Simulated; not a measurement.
# YbInCo4, PBE: a self-consistent calculation at fixed positions

Program: an electronic-structure code (development build), plane waves with its own PAW datasets. The cell is a known structure type with other elements put in, then strained and with its atoms displaced. It was generated, and needn't be a real material.

## Input

Lengths are in Å, energies in eV and positions fractional. Keys for the starting density, mixing and convergence are left out.

```yaml
crystal:
  lattice:
    - [0.150748, 3.381292, 3.377493]
    - [3.540279, 0.012, 3.516241]
    - [3.507001, 3.486761, 0.045279]
  atoms:
    - { symbol: Yb, position: [0.747422, 0.744004, 0.766616] }
    - { symbol: In, position: [0.019774, 0.907586, 0.995888] }
    - { symbol: Co, position: [0.293708, 0.346771, 0.465785] }
    - { symbol: Co, position: [0.902935, 0.357375, 0.392712] }
    - { symbol: Co, position: [0.301351, 0.453643, 0.890528] }
    - { symbol: Co, position: [0.37312, 0.879335, 0.364382] }
kpoints:
  mp_grid: { grid: [5, 5, 5], shift: [0.0, 0.0, 0.0] }
magnetization:
  spin_polarized: false
scf:
  occupations: { method: fermi_dirac }
  lower_state_search: "off"
hamiltonian:
  pseudopotentials: { kind: paw }
  xc: pbe
basis:
  ecutwfc: 420
```

## Result

- Free energy: -39894.2895 eV per cell, -6649.0482 eV per atom (its zero depends on the PAW datasets)
- Energy extrapolated to zero smearing: -39894.0854 eV per cell
- Valence electrons: 105
- k-points at the start of the run: 63
- Spin: not polarised

Electrons near each atom are the smooth valence density's integral over a sphere (radii in Å: Yb 1.40, In 1.40, Co 1.39). The spheres may overlap, only waves up to 11 Å⁻¹ are summed, and the values aren't ionic charges.

| Atom | Electrons |
|---|---|
| Yb 1 | 22.48 |
| In 2 | 12.12 |
| Co 3 | 17.18 |
| Co 4 | 17.35 |
| Co 5 | 17.45 |
| Co 6 | 17.02 |

Long-wave Fourier components of the smooth valence density, as its integral over the cell times exp(-iG·r), in electrons:

| h k l | d, Å | Re | Im |
|---|---|---|---|
| 1 1 1 | 4.042 | -8.94 | 9.07 |
| 0 1 0 | 4.024 | -13.3 | 7.08 |
| 0 0 1 | 3.973 | -12.1 | 5.55 |
| 1 0 0 | 3.812 | 2.15 | -11.3 |
| 0 1 1 | 3.443 | -12.6 | 7.26 |
| 1 0 1 | 3.425 | -8.46 | 2.11 |
| 1 1 0 | 3.420 | -19.3 | -0.25 |
| 1 2 1 | 2.495 | 15.8 | -5.69 |
| 1 1 2 | 2.472 | 20.4 | 6.39 |
| 0 1 -1 | 2.455 | 17.0 | 20.7 |
| 1 -1 0 | 2.387 | 13.6 | 11.1 |
| 2 1 1 | 2.386 | 21.6 | 3.24 |
| 1 0 -1 | 2.363 | 15.4 | 4.70 |
| 1 2 2 | 2.121 | 20.8 | 24.5 |

This state isn't known to be the ground state.
